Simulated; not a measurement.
# Zr2Rh2, PBE with spin-orbit coupling: a self-consistent calculation at fixed positions

Program: an electronic-structure code (development build), plane waves with its own PAW datasets. The cell is strained, with displaced atoms. It was generated, and needn't be a real material.

## Input

Lengths are in Å, energies in eV and positions fractional. Keys for the starting density, mixing and convergence are left out.

```yaml
crystal:
  lattice:
    - [6.352954, 0.001574, 0.033839]
    - [0.000787, 3.181387, 0.006308]
    - [0.01692, 0.006308, 3.150317]
  atoms:
    - { symbol: Zr, position: [0.240765, 0.462401, 0.524292] }
    - { symbol: Zr, position: [0.751933, 0.465728, 0.461805] }
    - { symbol: Rh, position: [0.990236, 0.982036, 0.0051] }
    - { symbol: Rh, position: [0.501119, 0.0154, 0.972899] }
kpoints:
  mp_grid: { grid: [3, 6, 6], shift: [0.0, 0.0, 0.0] }
magnetization:
  noncollinear: true
  spin_orbit: true
scf:
  occupations: { method: methfessel_paxton, width: 0.2456 }
hamiltonian:
  pseudopotentials: { kind: paw_fr }
  xc: pbe
basis:
  ecutwfc: 420
```

## Result

- Free energy: -21181.0501 eV per cell, -5295.2625 eV per atom (its zero depends on the PAW datasets)
- Energy extrapolated to zero smearing: -21181.0502 eV per cell
- Valence electrons: 58
- k-points at the start of the run: 56
- Spin: spinor wavefunctions, with every site's spin moment under 0.01 μB

Electrons near each atom are the smooth valence density's integral over a sphere (radii in Å: Zr 1.40, Rh 1.40). The spheres may overlap, only waves up to 11 Å⁻¹ are summed, and the values aren't ionic charges.

| Atom | Electrons |
|---|---|
| Zr 1 | 10.33 |
| Zr 2 | 10.41 |
| Rh 3 | 16.65 |
| Rh 4 | 16.56 |

Long-wave Fourier components of the smooth valence density, as its integral over the cell times exp(-iG·r), in electrons:

| h k l | d, Å | Re | Im |
|---|---|---|---|
| 1 0 0 | 6.353 | 0.67 | 1.06 |
| 0 1 0 | 3.181 | 10.0 | -2.70 |
| 2 0 0 | 3.176 | 9.79 | 0.64 |
| 0 0 1 | 3.150 | 9.90 | 1.00 |
| 1 1 0 | 2.845 | -0.58 | 2.73 |
| 1 -1 0 | 2.844 | -0.24 | -1.42 |
| 1 0 1 | 2.834 | 1.91 | -1.27 |
| 1 0 -1 | 2.810 | -2.40 | 2.80 |
| 2 0 1 | 2.249 | 23.3 | 2.63 |
| 2 1 0 | 2.248 | 23.0 | 3.05 |
| 2 -1 0 | 2.247 | 23.4 | -0.66 |
| 0 1 1 | 2.243 | 23.0 | 3.24 |
| 0 1 -1 | 2.234 | 22.7 | 0.43 |
| 2 0 -1 | 2.225 | 22.7 | -0.20 |

This state isn't known to be the ground state.
